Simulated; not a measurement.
# Al2Ga2MgCd, PBE: a self-consistent calculation at fixed positions

Program: an electronic-structure code (development build), plane waves with its own PAW datasets. The cell is a crystal's, with a point defect. It was generated, and needn't be a real material.

## Input

Lengths are in Å, energies in eV and positions fractional. Keys for the starting density, mixing and convergence are left out.

```yaml
crystal:
  lattice:
    - [4.20157, -0.058068, -0.148595]
    - [-2.151074, 3.664118, 0.075599]
    - [-0.25596, 0.002589, 7.31309]
  atoms:
    - { symbol: Al, position: [0.324245, 0.6733, 0.357088] }
    - { symbol: Al, position: [0.72355, 0.381641, 0.621857] }
    - { symbol: Ga, position: [0.31929, 0.629439, 0.756712] }
    - { symbol: Ga, position: [0.704698, 0.32802, 0.248106] }
    - { symbol: Mg, position: [0.981636, 0.04043, 0.005813] }
    - { symbol: Cd, position: [0.805443, 0.911197, 0.511797] }
kpoints:
  mp_grid: { grid: [5, 5, 3], shift: [0.5, 0.0, 0.0] }
magnetization:
  spin_polarized: false
scf:
  occupations: { method: fermi_dirac }
  lower_state_search: "off"
hamiltonian:
  pseudopotentials: { kind: paw }
  xc: pbe
basis:
  ecutwfc: 420
```

## Result

- Free energy: -18813.9365 eV per cell, -3135.6561 eV per atom (its zero depends on the PAW datasets)
- Energy extrapolated to zero smearing: -18813.8975 eV per cell
- Valence electrons: 62
- k-points at the start of the run: 38
- Spin: not polarised

Electrons near each atom are the smooth valence density's integral over a sphere (radii in Å: Al 1.40, Ga 1.40, Mg 1.40, Cd 1.40). The spheres may overlap, only waves up to 11 Å⁻¹ are summed, and the values aren't ionic charges.

| Atom | Electrons |
|---|---|
| Al 1 | 2.89 |
| Al 2 | 2.63 |
| Ga 3 | 12.23 |
| Ga 4 | 12.30 |
| Mg 5 | 8.76 |
| Cd 6 | 19.50 |

Long-wave Fourier components of the smooth valence density, as its integral over the cell times exp(-iG·r), in electrons:

| h k l | d, Å | Re | Im |
|---|---|---|---|
| 0 0 1 | 7.300 | -11.7 | 0.81 |
| 1 -1 0 | 3.676 | 6.94 | 14.4 |
| 0 0 2 | 3.650 | 2.25 | -2.20 |
| 0 1 0 | 3.634 | 7.29 | 4.67 |
| 1 0 0 | 3.589 | 5.05 | 15.6 |
| 1 -1 -1 | 3.367 | 11.3 | -9.82 |
| 1 0 -1 | 3.301 | -13.4 | -11.9 |
| 0 1 -1 | 3.254 | 10.5 | -7.65 |
| 0 1 1 | 3.252 | -19.8 | -10.8 |
| 1 -1 1 | 3.205 | -19.1 | -1.73 |
| 1 0 1 | 3.146 | 18.1 | -13.6 |
| 1 -1 -2 | 2.673 | 24.9 | 9.96 |
| 1 0 -2 | 2.640 | 13.5 | 13.2 |
| 0 1 -2 | 2.576 | 26.0 | 8.18 |

This state isn't known to be the ground state.
